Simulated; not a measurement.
# Si4Pd2Sr2, r2SCAN: a self-consistent calculation at fixed positions

Program: an electronic-structure code (development build), plane waves with its own PAW datasets. The cell is a known structure type with other elements put in, then strained and with its atoms displaced. It was generated, and needn't be a real material.

## Input

Lengths are in Å, energies in eV and positions fractional. Keys for the starting density, mixing and convergence are left out.

```yaml
crystal:
  lattice:
    - [4.155815, 0.006954, -0.002183]
    - [2.069394, -5.076542, 0.05267]
    - [0.003956, 0.079587, -7.469098]
  atoms:
    - { symbol: Si, position: [0.143925, 0.646116, 0.468571] }
    - { symbol: Si, position: [0.91953, 0.278102, 0.935891] }
    - { symbol: Si, position: [0.803981, 0.311866, 0.560535] }
    - { symbol: Si, position: [0.065602, 0.806551, 0.004561] }
    - { symbol: Pd, position: [0.323002, 0.423682, 0.711374] }
    - { symbol: Pd, position: [0.681858, 0.561347, 0.242592] }
    - { symbol: Sr, position: [0.384698, 0.193815, 0.252716] }
    - { symbol: Sr, position: [0.573219, 0.890953, 0.734626] }
kpoints:
  mp_grid: { grid: [5, 4, 3], shift: [0.5, 0.0, 0.0] }
magnetization:
  spin_polarized: false
scf:
  occupations: { method: fermi_dirac, width: 0.0989 }
  lower_state_search: "off"
hamiltonian:
  pseudopotentials: { kind: paw }
  xc: r2scan
basis:
  ecutwfc: 500
```

## Result

- Free energy: -23638.5026 eV per cell, -2954.8128 eV per atom (its zero depends on the PAW datasets)
- Energy extrapolated to zero smearing: -23638.4540 eV per cell
- Valence electrons: 72
- k-points at the start of the run: 31
- Spin: not polarised

Electrons near each atom are the smooth valence density's integral over a sphere (radii in Å: Si 1.40, Pd 1.40, Sr 1.40). The spheres may overlap, only waves up to 11 Å⁻¹ are summed, and the values aren't ionic charges.

| Atom | Electrons |
|---|---|
| Si 1 | 3.53 |
| Si 2 | 3.23 |
| Si 3 | 3.57 |
| Si 4 | 3.12 |
| Pd 5 | 17.83 |
| Pd 6 | 17.34 |
| Sr 7 | 8.22 |
| Sr 8 | 8.26 |

Long-wave Fourier components of the smooth valence density, as its integral over the cell times exp(-iG·r), in electrons:

| h k l | d, Å | Re | Im |
|---|---|---|---|
| 0 0 1 | 7.468 | -4.11 | 1.24 |
| 0 1 0 | 5.079 | -21.7 | -3.95 |
| 0 1 -1 | 4.242 | 0.79 | -1.76 |
| 0 1 1 | 4.159 | 7.86 | 5.32 |
| 1 0 0 | 3.851 | -16.5 | -0.65 |
| 1 1 0 | 3.842 | -6.98 | 1.64 |
| 0 0 2 | 3.734 | -31.0 | -7.83 |
| 1 0 1 | 3.435 | 18.7 | 2.55 |
| 1 1 -1 | 3.426 | 21.1 | -3.58 |
| 1 0 -1 | 3.410 | -13.1 | 3.57 |
| 1 1 1 | 3.406 | -19.6 | -5.15 |
| 0 1 -2 | 3.039 | 16.0 | -2.96 |
| 0 1 2 | 2.978 | 12.6 | 7.19 |
| 1 0 2 | 2.693 | 14.1 | 3.33 |

This state isn't known to be the ground state.
